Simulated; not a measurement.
# CeAl2B2, a composed functional: a self-consistent calculation at fixed positions

Program: an electronic-structure code (development build), plane waves with its own PAW datasets. The cell is a known structure type with other elements put in, then strained and with its atoms displaced. It was generated, and needn't be a real material.

## Input

Lengths are in Å, energies in eV and positions fractional. Keys for the starting density, mixing and convergence are left out.

```yaml
crystal:
  lattice:
    - [3.990335, 0.007693, 0.141838]
    - [-1.988505, 3.357285, -0.034704]
    - [0.226935, 0.066906, 6.001835]
  atoms:
    - { symbol: Ce, position: [0.030524, 0.988748, 0.00914] }
    - { symbol: Al, position: [0.330162, 0.627221, 0.653272] }
    - { symbol: Al, position: [0.712988, 0.453052, 0.330685] }
    - { symbol: B, position: [0.309307, 0.687533, 0.232878] }
    - { symbol: B, position: [0.643256, 0.332106, 0.704534] }
kpoints:
  mp_grid: { grid: [3, 3, 2], shift: [0, 0, 0] }
magnetization:
  spin_polarized: false
scf:
  occupations: { method: fermi_dirac }
hamiltonian:
  pseudopotentials: { kind: paw }
  xc: { preset: r2scan0, exx: 0.124 }
basis:
  ecutwfc: 500
```

## Result

The hybrid ran on the mesh above. Its free energy and density were then corrected to a 5×5×3 mesh, by adding the change that an r2SCAN run showed between the two meshes.

- Free energy: -7982.2632 eV per cell, -1596.4526 eV per atom (its zero depends on the PAW datasets)
- Valence electrons: 24
- k-points at the start of the run: 10
- Spin: not polarised

Electrons near each atom are the smooth valence density's integral over a sphere (radii in Å: Ce 1.40, Al 1.40, B 1.15). The spheres may overlap, only waves up to 11 Å⁻¹ are summed, and the values aren't ionic charges.

| Atom | Electrons |
|---|---|
| Ce 1 | 9.43 |
| Al 2 | 2.23 |
| Al 3 | 2.43 |
| B 4 | 2.78 |
| B 5 | 2.73 |

Long-wave Fourier components of the smooth valence density, as its integral over the cell times exp(-iG·r), in electrons:

| h k l | d, Å | Re | Im |
|---|---|---|---|
| 0 0 1 | 5.989 | 6.64 | -0.70 |
| 1 0 0 | 3.430 | 3.07 | -1.25 |
| 1 -1 0 | 3.422 | 3.09 | -2.01 |
| 0 1 0 | 3.361 | 2.57 | 0.82 |
| 1 0 1 | 3.076 | 3.24 | -2.18 |
| 1 -1 1 | 3.040 | 5.86 | -0.49 |
| 0 0 2 | 2.994 | 1.34 | -1.73 |
| 0 1 1 | 2.958 | 7.02 | 0.46 |
| 1 -1 -1 | 2.907 | 2.74 | -0.83 |
| 0 1 -1 | 2.904 | 2.53 | 0.96 |
| 1 0 -1 | 2.886 | 6.02 | -0.56 |
| 1 0 2 | 2.344 | 3.23 | -0.19 |
| 1 -1 2 | 2.314 | 2.87 | -0.46 |
| 0 1 2 | 2.260 | 2.76 | -0.05 |

This state isn't known to be the ground state.
